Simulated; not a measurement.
# Pt4Si4, a composed functional: a self-consistent calculation at fixed positions

Program: an electronic-structure code (development build), plane waves with its own PAW datasets. The cell is strained, with displaced atoms. It was generated, and needn't be a real material.

## Input

Lengths are in Å, energies in eV and positions fractional. Keys for the starting density, mixing and convergence are left out.

```yaml
crystal:
  lattice:
    - [6.081066, 0.021957, 0.025124]
    - [0.02071, 5.707567, -0.012348]
    - [0.01526, -0.007951, 3.635482]
  atoms:
    - { symbol: Pt, position: [0.183227, 0.005743, 0.221983] }
    - { symbol: Pt, position: [0.830629, 0.008342, 0.753469] }
    - { symbol: Pt, position: [0.703178, 0.485889, 0.755537] }
    - { symbol: Pt, position: [0.303313, 0.534978, 0.242254] }
    - { symbol: Si, position: [0.594907, 0.194399, 0.214897] }
    - { symbol: Si, position: [0.408518, 0.799543, 0.778792] }
    - { symbol: Si, position: [0.099419, 0.303664, 0.762345] }
    - { symbol: Si, position: [0.90416, 0.697495, 0.258878] }
kpoints:
  mp_grid: { grid: [3, 3, 5], shift: [0.5, 0.5, 0.0] }
magnetization:
  spin_polarized: false
scf:
  occupations: { method: fermi_dirac }
  lower_state_search: "off"
hamiltonian:
  pseudopotentials: { kind: paw }
  xc: { exchange: { rpbe: 0.27, pbe: 0.73 }, correlation: lda }
basis:
  ecutwfc: 420
```

## Result

- Free energy: -53078.5216 eV per cell, -6634.8152 eV per atom (its zero depends on the PAW datasets)
- Energy extrapolated to zero smearing: -53078.4936 eV per cell
- Valence electrons: 88
- k-points at the start of the run: 23
- Spin: not polarised

Electrons near each atom are the smooth valence density's integral over a sphere (radii in Å: Pt 1.40, Si 1.40). The spheres may overlap, only waves up to 11 Å⁻¹ are summed, and the values aren't ionic charges.

| Atom | Electrons |
|---|---|
| Pt 1 | 17.29 |
| Pt 2 | 17.29 |
| Pt 3 | 17.24 |
| Pt 4 | 17.26 |
| Si 5 | 3.49 |
| Si 6 | 3.64 |
| Si 7 | 3.66 |
| Si 8 | 3.60 |

Long-wave Fourier components of the smooth valence density, as the integral over the cell of the density times exp(-iG·r), in electrons:

| h k l | d, Å | Re | Im |
|---|---|---|---|
| 1 0 0 | 6.081 | 4.24 | -0.42 |
| 0 1 0 | 5.707 | 0.38 | 0.68 |
| 1 1 0 | 4.177 | 22.5 | -2.11 |
| 1 -1 0 | 4.146 | 14.2 | 0.30 |
| 0 0 1 | 3.635 | 4.29 | 0.22 |
| 1 0 1 | 3.132 | -38.6 | -0.47 |
| 1 0 -1 | 3.109 | 38.9 | -3.16 |
| 0 1 -1 | 3.072 | -2.22 | -0.07 |
| 0 1 1 | 3.060 | 5.05 | -0.29 |
| 2 0 0 | 3.040 | -29.4 | 1.86 |
| 0 2 0 | 2.854 | 37.5 | -4.54 |
| 1 -1 1 | 2.746 | 0.16 | -0.16 |
| 1 1 1 | 2.746 | 3.84 | -1.30 |
| 1 1 -1 | 2.739 | -1.30 | -1.49 |

This state isn't known to be the ground state.
